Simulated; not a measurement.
# Ni3C3, PBE: a self-consistent calculation at fixed positions

Program: an electronic-structure code (development build), plane waves with its own PAW datasets. The cell is a known structure type with other elements put in, at an estimated volume. It was generated, and needn't be a real material.

## Input

Lengths are in Å, energies in eV and positions fractional. Keys for the starting density, mixing and convergence are left out.

```yaml
crystal:
  lattice:
    - [3.915755, 2.260765, 0.854855]
    - [-3.915755, 2.260765, 0.854855]
    - [0.0, -4.521523, 0.854855]
  atoms:
    - { symbol: Ni, position: [0.00019, 0.26362, 0.00019] }
    - { symbol: Ni, position: [0.00019, 0.00019, 0.26362] }
    - { symbol: Ni, position: [0.26362, 0.00019, 0.00019] }
    - { symbol: C, position: [0.7288, 0.3916, 0.7288] }
    - { symbol: C, position: [0.7288, 0.7288, 0.3916] }
    - { symbol: C, position: [0.3916, 0.7288, 0.7288] }
kpoints:
  mp_grid: { grid: [7, 7, 7], shift: [0.0, 0.0, 0.0] }
magnetization:
  spin_polarized: false
scf:
  occupations: { method: fermi_dirac, width: 0.108 }
  lower_state_search: "off"
hamiltonian:
  pseudopotentials: { kind: paw }
  xc: pbe
basis:
  ecutwfc: 420
```

## Result

- Free energy: -18262.7225 eV per cell, -3043.7871 eV per atom (its zero depends on the PAW datasets)
- Energy extrapolated to zero smearing: -18262.6706 eV per cell
- Valence electrons: 66
- k-points at the start of the run: 44
- Spin: not polarised

Electrons near each atom are the smooth valence density's integral over a sphere (radii in Å: Ni 1.38, C 1.06). The spheres may overlap, only waves up to 11 Å⁻¹ are summed, and the values aren't ionic charges.

| Atom | Electrons |
|---|---|
| Ni 1 | 19.84 |
| Ni 2 | 19.84 |
| Ni 3 | 19.84 |
| C 4 | 4.11 |
| C 5 | 4.11 |
| C 6 | 4.11 |

Long-wave Fourier components of the smooth valence density, as its integral over the cell times exp(-iG·r), in electrons:

| h k l | d, Å | Re | Im |
|---|---|---|---|
| 0 1 -1 | 3.916 | 12.4 | 0.00 |
| 1 0 -1 | 3.916 | 12.4 | 0.00 |
| 1 -1 0 | 3.916 | 12.4 | 0.00 |
| 0 1 0 | 2.399 | 21.1 | -9.55 |
| 1 0 0 | 2.399 | 21.1 | -9.55 |
| 0 0 1 | 2.399 | 21.1 | -9.55 |
| 1 1 -2 | 2.261 | -15.5 | -20.7 |
| 1 -2 1 | 2.261 | -15.5 | -20.7 |
| 2 -1 -1 | 2.261 | -15.5 | 20.7 |
| 1 1 -1 | 2.046 | -3.49 | -12.7 |
| 1 -1 1 | 2.046 | -3.49 | -12.7 |
| 1 -1 -1 | 2.046 | -3.49 | 12.7 |
| 0 2 -2 | 1.958 | -9.82 | 0.00 |
| 2 0 -2 | 1.958 | -9.82 | 0.00 |

This state isn't known to be the ground state.
